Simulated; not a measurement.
# O4Se3Ti4, PBE +U: a self-consistent calculation at fixed positions

Program: an electronic-structure code (development build), plane waves with its own PAW datasets. The cell is a known structure type with other elements put in, then strained and with its atoms displaced. It was generated, and needn't be a real material.

## Input

Lengths are in Å, energies in eV and positions fractional. Keys for the starting density, mixing and convergence are left out.

```yaml
crystal:
  lattice:
    - [-7.783324, 0.02011, -0.008526]
    - [0.00953, -3.695587, 0.007398]
    - [0.001718, 1.835924, 5.951176]
  atoms:
    - { symbol: O, position: [0.00896, 0.996808, 0.996284] }
    - { symbol: O, position: [0.496677, 0.028451, 0.026821] }
    - { symbol: O, position: [0.761071, 0.706329, 0.365129] }
    - { symbol: O, position: [0.236961, 0.67094, 0.39071] }
    - { symbol: Se, position: [0.638861, 0.346271, 0.716885] }
    - { symbol: Se, position: [0.36523, 0.356922, 0.710616] }
    - { symbol: Se, position: [0.988059, 0.316815, 0.62992] }
    - { symbol: Ti, position: [0.767045, 0.093935, 0.155215] }
    - { symbol: Ti, position: [0.234888, 0.062749, 0.173624] }
    - { symbol: Ti, position: [0.999913, 0.610063, 0.179731] }
    - { symbol: Ti, position: [0.482422, 0.607374, 0.235369] }
kpoints:
  mp_grid: { grid: [3, 5, 3], shift: [0.5, 0.0, 0.0] }
magnetization:
  spin_polarized: true
scf:
  occupations: { method: fermi_dirac, width: 0.0242 }
hamiltonian:
  pseudopotentials: { kind: paw }
  xc: pbe
  hubbard:
    projectors: all-electron-ortho-atomic
    sites: [{ species: Ti, l: d, u_eff: 2.71 }]
basis:
  ecutwfc: 420
```

## Result

- Free energy: -28667.6413 eV per cell, -2606.1492 eV per atom (its zero depends on the PAW datasets)
- Energy extrapolated to zero smearing: -28667.6373 eV per cell
- Valence electrons: 120
- k-points at the start of the run: 23
- Spin: collinear
- Total spin moment of the cell: about -0.2 μB

Electrons near each atom are the smooth valence density's integral over a sphere (radii in Å: O 0.95, Se 1.40, Ti 1.40). The spheres may overlap, only waves up to 11 Å⁻¹ are summed, and the values aren't ionic charges. The spin moments are the program's own, from other spheres that don't overlap.

| Atom | Electrons | Spin moment, μB |
|---|---|---|
| O 1 | 5.68 | -0.01 |
| O 2 | 5.61 | -0.01 |
| O 3 | 5.59 | -0.01 |
| O 4 | 5.59 | 0.01 |
| Se 5 | 15.12 | -0.03 |
| Se 6 | 15.11 | -0.01 |
| Se 7 | 14.75 | -0.03 |
| Ti 8 | 10.98 | 0.98 |
| Ti 9 | 11.05 | 0.34 |
| Ti 10 | 11.14 | -0.26 |
| Ti 11 | 10.94 | -1.08 |

Long-wave Fourier components of the smooth valence density, as its integral over the cell times exp(-iG·r), in electrons:

| h k l | d, Å | Re | Im |
|---|---|---|---|
| 1 0 0 | 7.783 | -1.45 | -0.24 |
| 0 0 1 | 5.955 | 2.53 | -7.22 |
| 1 0 -1 | 4.734 | 0.28 | 8.30 |
| 1 0 1 | 4.724 | -3.74 | -6.99 |
| 2 0 0 | 3.892 | 8.92 | 3.63 |
| 0 1 0 | 3.534 | -11.3 | -19.0 |
| 0 1 -1 | 3.526 | -13.0 | 19.0 |
| 2 0 -1 | 3.261 | 4.69 | -10.6 |
| 2 0 1 | 3.254 | 5.95 | 7.82 |
| 1 -1 0 | 3.224 | 2.77 | -1.91 |
| 1 -1 1 | 3.217 | 4.23 | -2.87 |
| 1 1 0 | 3.211 | 8.23 | 3.05 |
| 1 1 -1 | 3.206 | 5.08 | 0.33 |
| 0 0 2 | 2.977 | -29.9 | -32.7 |

This state isn't known to be the ground state.
